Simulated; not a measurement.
# Cl6Hf2In2, a composed functional: a self-consistent calculation at fixed positions

Program: an electronic-structure code (development build), plane waves with its own PAW datasets. The cell is a known structure type with other elements put in, at an estimated volume. It was generated, and needn't be a real material.

## Input

Lengths are in Å, energies in eV and positions fractional. Keys for the starting density, mixing and convergence are left out.

```yaml
crystal:
  lattice:
    - [2.037164, 3.528467, 0.0]
    - [-2.037164, 3.528467, 0.0]
    - [0.0, 0.0, 14.818986]
  atoms:
    - { symbol: Cl, position: [0.3333, 0.3334, 0.0861] }
    - { symbol: Cl, position: [0.6666, 0.6667, 0.5861] }
    - { symbol: Cl, position: [0.3333, 0.3334, 0.4139] }
    - { symbol: Cl, position: [0.6667, 0.6667, 0.9139] }
    - { symbol: Cl, position: [0.0, 0.0, 0.25] }
    - { symbol: Cl, position: [0.0, 0.0, 0.75] }
    - { symbol: Hf, position: [0.3333, 0.3334, 0.25] }
    - { symbol: Hf, position: [0.6666, 0.6667, 0.75] }
    - { symbol: In, position: [0.0, 0.0, 0.0] }
    - { symbol: In, position: [0.0, 0.0, 0.5] }
kpoints:
  mp_grid: { grid: [5, 5, 2], shift: [0.0, 0.0, 0.0] }
magnetization:
  spin_polarized: false
scf:
  occupations: { method: fermi_dirac, width: 0.0263 }
  lower_state_search: "off"
hamiltonian:
  pseudopotentials: { kind: paw }
  xc: { exchange: r2scan, correlation: pbesol }
total_charge: 1
basis:
  ecutwfc: 500
```

## Result

- Free energy: -49268.9990 eV per cell, -4926.8999 eV per atom (its zero depends on the PAW datasets)
- Energy extrapolated to zero smearing: -49268.9906 eV per cell
- Valence electrons: 119
- k-points at the start of the run: 26
- Spin: not polarised

Electrons near each atom are the smooth valence density's integral over a sphere (radii in Å: Cl 1.28, Hf 1.40, In 1.40). The spheres may overlap, only waves up to 11 Å⁻¹ are summed, and the values aren't ionic charges.

| Atom | Electrons |
|---|---|
| Cl 1 | 6.38 |
| Cl 2 | 6.38 |
| Cl 3 | 6.38 |
| Cl 4 | 6.38 |
| Cl 5 | 6.60 |
| Cl 6 | 6.60 |
| Hf 7 | 24.23 |
| Hf 8 | 24.23 |
| In 9 | 11.46 |
| In 10 | 11.46 |

Long-wave Fourier components of the smooth valence density, as its integral over the cell times exp(-iG·r), in electrons:

| h k l | d, Å | Re | Im |
|---|---|---|---|
| 0 0 2 | 7.410 | -25.3 | 0.00 |
| 0 0 4 | 3.705 | 55.6 | 0.00 |
| 0 1 0 | 3.529 | -1.99 | 0.01 |
| 1 0 0 | 3.529 | -1.99 | -0.01 |
| 1 1 0 | 3.529 | -1.98 | 0.00 |
| 0 1 1 | 3.433 | -39.9 | 0.01 |
| 0 1 -1 | 3.433 | 39.9 | -0.01 |
| 1 0 1 | 3.433 | -39.9 | -0.01 |
| 1 0 -1 | 3.433 | 39.9 | 0.01 |
| 1 1 1 | 3.433 | 39.9 | 0.00 |
| 1 1 -1 | 3.433 | -39.9 | 0.00 |
| 0 1 2 | 3.186 | 22.9 | 0.00 |
| 0 1 -2 | 3.186 | 22.9 | 0.00 |
| 1 0 2 | 3.186 | 22.9 | 0.01 |

This state isn't known to be the ground state.
